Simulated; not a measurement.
# Cs2Hg2Br6, revPBE: a self-consistent calculation at fixed positions

Program: an electronic-structure code (development build), plane waves with its own PAW datasets. The cell is a slab in vacuum. It was generated, and needn't be a real material.

## Input

Lengths are in Å, energies in eV and positions fractional. Keys for the starting density, mixing and convergence are left out.

```yaml
crystal:
  lattice:
    - [5.761774, 0.0, 0.0]
    - [0.021886, -5.675172, 0.0]
    - [0.0, 0.0, 25.81971443]
  atoms:
    - { symbol: Cs, position: [0.033008, 0.941068, 0.44719292] }
    - { symbol: Cs, position: [0.076535, 0.887916, 0.67079419] }
    - { symbol: Hg, position: [0.500708, 0.476043, 0.33222933] }
    - { symbol: Hg, position: [0.552812, 0.422685, 0.55432298] }
    - { symbol: Br, position: [0.522746, 0.97641, 0.32920581] }
    - { symbol: Br, position: [0.55362, 0.915967, 0.55685408] }
    - { symbol: Br, position: [0.010986, 0.501974, 0.3305588] }
    - { symbol: Br, position: [0.04134, 0.417803, 0.55723973] }
    - { symbol: Br, position: [0.53317, 0.458017, 0.44742394] }
    - { symbol: Br, position: [0.573772, 0.37604, 0.66869292] }
kpoints:
  mp_grid: { grid: [3, 3, 1], shift: [0.0, 0.0, 0.0] }
magnetization:
  spin_polarized: false
scf:
  occupations: { method: fermi_dirac }
  lower_state_search: "off"
hamiltonian:
  pseudopotentials: { kind: paw }
  xc: revpbe
efield:
  axis: 3
  dipole_correction: true
basis:
  ecutwfc: 420
```

## Result

- Free energy: -55738.5766 eV per cell, -5573.8577 eV per atom (its zero depends on the PAW datasets)
- Energy extrapolated to zero smearing: -55738.5319 eV per cell
- Valence electrons: 100
- k-points at the start of the run: 5
- Spin: not polarised

Electrons near each atom are the smooth valence density's integral over a sphere (radii in Å: Cs 1.40, Hg 1.40, Br 1.40). The spheres may overlap, only waves up to 11 Å⁻¹ are summed, and the values aren't ionic charges.

| Atom | Electrons |
|---|---|
| Cs 1 | 6.68 |
| Cs 2 | 6.68 |
| Hg 3 | 18.35 |
| Hg 4 | 18.38 |
| Br 5 | 5.98 |
| Br 6 | 6.05 |
| Br 7 | 5.98 |
| Br 8 | 6.05 |
| Br 9 | 6.04 |
| Br 10 | 6.03 |

Long-wave Fourier components of the smooth valence density, as its integral over the cell times exp(-iG·r), in electrons:

| h k l | d, Å | Re | Im |
|---|---|---|---|
| 0 0 1 | 25.820 | -70.6 | -9.24 |
| 0 0 2 | 12.910 | 11.9 | 3.33 |
| 0 0 3 | 8.607 | 21.9 | 15.9 |
| 0 0 4 | 6.455 | -10.6 | -31.4 |
| 1 0 0 | 5.762 | -32.0 | 5.98 |
| 0 1 0 | 5.675 | -30.9 | -8.73 |
| 1 0 1 | 5.623 | 21.3 | 4.01 |
| 1 0 -1 | 5.623 | 23.9 | -15.1 |
| 0 1 1 | 5.543 | 23.2 | 17.5 |
| 0 1 -1 | 5.543 | 20.4 | -2.47 |
| 1 0 2 | 5.261 | -0.31 | 0.10 |
| 1 0 -2 | 5.261 | -6.60 | 8.68 |
| 0 1 2 | 5.195 | -7.15 | -9.79 |
| 0 1 -2 | 5.195 | 0.70 | 0.50 |

This state isn't known to be the ground state.
